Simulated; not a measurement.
# F6Rb2KCr, r2SCAN: a self-consistent calculation at fixed positions

Program: an electronic-structure code (development build), plane waves with its own PAW datasets. The cell is a slab in vacuum. It was generated, and needn't be a real material.

## Input

Lengths are in Å, energies in eV and positions fractional. Keys for the starting density, mixing and convergence are left out.

```yaml
crystal:
  lattice:
    - [6.333067, 0.0, 0.0]
    - [3.208699, 5.025505, 0.0]
    - [0.0, 0.0, 17.001698]
  atoms:
    - { symbol: F, position: [0.264055, 0.821495, 0.028687] }
    - { symbol: F, position: [0.442079, 0.448793, 0.192147] }
    - { symbol: F, position: [0.982532, 0.473017, 0.195474] }
    - { symbol: F, position: [0.806925, 0.807997, 0.03065] }
    - { symbol: F, position: [0.805682, 0.264321, 0.03685] }
    - { symbol: F, position: [0.451867, 0.997067, 0.206052] }
    - { symbol: Rb, position: [0.311783, 0.29015, 0.039661] }
    - { symbol: Rb, position: [0.952403, 0.972426, 0.193908] }
    - { symbol: K, position: [0.633277, 0.627473, 0.117414] }
    - { symbol: Cr, position: [0.278327, 0.304036, 0.260185] }
kpoints:
  mp_grid: { grid: [4, 4, 1], shift: [0.5, 0.5, 0.0] }
magnetization:
  spin_polarized: false
scf:
  occupations: { method: fermi_dirac }
  lower_state_search: "off"
hamiltonian:
  pseudopotentials: { kind: paw }
  xc: r2scan
basis:
  ecutwfc: 500
```

## Result

- Free energy: -16339.7391 eV per cell, -1633.9739 eV per atom (its zero depends on the PAW datasets)
- Energy extrapolated to zero smearing: -16339.4508 eV per cell
- Valence electrons: 83
- k-points at the start of the run: 8
- Spin: not polarised

Electrons near each atom are the smooth valence density's integral over a sphere (radii in Å: F 0.96, Rb 1.40, K 1.40, Cr 1.40). The spheres may overlap, only waves up to 11 Å⁻¹ are summed, and the values aren't ionic charges.

| Atom | Electrons |
|---|---|
| F 1 | 6.57 |
| F 2 | 6.70 |
| F 3 | 6.72 |
| F 4 | 6.58 |
| F 5 | 6.58 |
| F 6 | 6.74 |
| Rb 7 | 7.44 |
| Rb 8 | 7.44 |
| K 9 | 8.06 |
| Cr 10 | 13.54 |

Long-wave Fourier components of the smooth valence density, as its integral over the cell times exp(-iG·r), in electrons:

| h k l | d, Å | Re | Im |
|---|---|---|---|
| 0 0 1 | 17.002 | 44.6 | -53.6 |
| 0 0 2 | 8.501 | -8.11 | -36.1 |
| 0 0 3 | 5.667 | -3.10 | 4.17 |
| 1 1 0 | 5.378 | -10.9 | 4.13 |
| 1 0 0 | 5.338 | -5.00 | -8.21 |
| 1 1 1 | 5.128 | 6.39 | 9.82 |
| 1 1 -1 | 5.128 | -2.71 | -14.3 |
| 1 0 1 | 5.093 | -10.9 | 8.88 |
| 1 0 -1 | 5.093 | 8.28 | -0.85 |
| 0 1 0 | 5.026 | -5.58 | -8.53 |
| 0 1 1 | 4.819 | -10.8 | 9.71 |
| 0 1 -1 | 4.819 | 9.39 | -3.16 |
| 1 1 2 | 4.545 | 9.34 | -7.51 |
| 1 1 -2 | 4.545 | 17.4 | -5.65 |

This state isn't known to be the ground state.
